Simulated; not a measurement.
# Mn2Eu2Ge2, a composed functional: a self-consistent calculation at fixed positions

Program: an electronic-structure code (development build), plane waves with its own PAW datasets. The cell is a known structure type with other elements put in, at an estimated volume. It was generated, and needn't be a real material.

## Input

Lengths are in Å, energies in eV and positions fractional. Keys for the starting density, mixing and convergence are left out.

```yaml
crystal:
  lattice:
    - [4.28229272, 0.0, 0.0]
    - [0.0, 4.28229272, 0.0]
    - [0.0, 0.0, 7.17595486]
  atoms:
    - { symbol: Mn, position: [0.0, 0.0, 0.0] }
    - { symbol: Mn, position: [0.5, 0.5, 0.0] }
    - { symbol: Eu, position: [0.0, 0.5, 0.33] }
    - { symbol: Eu, position: [0.5, 0.0, 0.67] }
    - { symbol: Ge, position: [0.0, 0.5, 0.83] }
    - { symbol: Ge, position: [0.5, 0.0, 0.17] }
kpoints:
  mp_grid: { grid: [4, 4, 3], shift: [0.0, 0.0, 0.5] }
magnetization:
  spin_polarized: false
scf:
  occupations: { method: gaussian, width: 0.0112 }
  lower_state_search: "off"
hamiltonian:
  pseudopotentials: { kind: paw }
  xc:
    exchange: { pbe: { weight: 1.0, kappa: 1.001, mu: 0.2416 } }
    correlation: lyp
basis:
  ecutwfc: 420
```

## Result

- Free energy: -33999.9844 eV per cell, -5666.6641 eV per atom (its zero depends on the PAW datasets)
- Energy extrapolated to zero smearing: -33999.9814 eV per cell
- Valence electrons: 92
- k-points at the start of the run: 12
- Spin: not polarised

Electrons near each atom are the smooth valence density's integral over a sphere (radii in Å: Mn 1.40, Eu 1.40, Ge 1.40). The spheres may overlap, only waves up to 11 Å⁻¹ are summed, and the values aren't ionic charges.

| Atom | Electrons |
|---|---|
| Mn 1 | 14.64 |
| Mn 2 | 14.64 |
| Eu 3 | 14.74 |
| Eu 4 | 14.74 |
| Ge 5 | 13.25 |
| Ge 6 | 13.25 |

Long-wave Fourier components of the smooth valence density, as its integral over the cell times exp(-iG·r), in electrons:

| h k l | d, Å | Re | Im |
|---|---|---|---|
| 0 0 1 | 7.176 | 26.1 | 0.00 |
| 0 1 1 | 3.677 | 0.00 | 0.85 |
| 0 1 -1 | 3.677 | 0.00 | -0.85 |
| 1 0 1 | 3.677 | 0.00 | -0.85 |
| 1 0 -1 | 3.677 | 0.00 | 0.85 |
| 0 0 2 | 3.588 | -0.53 | 0.00 |
| 1 1 0 | 3.028 | -18.0 | 0.00 |
| 1 -1 0 | 3.028 | -18.0 | 0.00 |
| 1 1 1 | 2.790 | 19.7 | 0.00 |
| 1 1 -1 | 2.790 | 19.7 | 0.00 |
| 1 -1 1 | 2.790 | 19.7 | 0.00 |
| 1 -1 -1 | 2.790 | 19.7 | 0.00 |
| 0 1 2 | 2.750 | 0.00 | -30.5 |
| 0 1 -2 | 2.750 | 0.00 | 30.5 |

A later search on this cell and these settings reached a state 14 meV per atom lower, so the state above isn't the ground state.
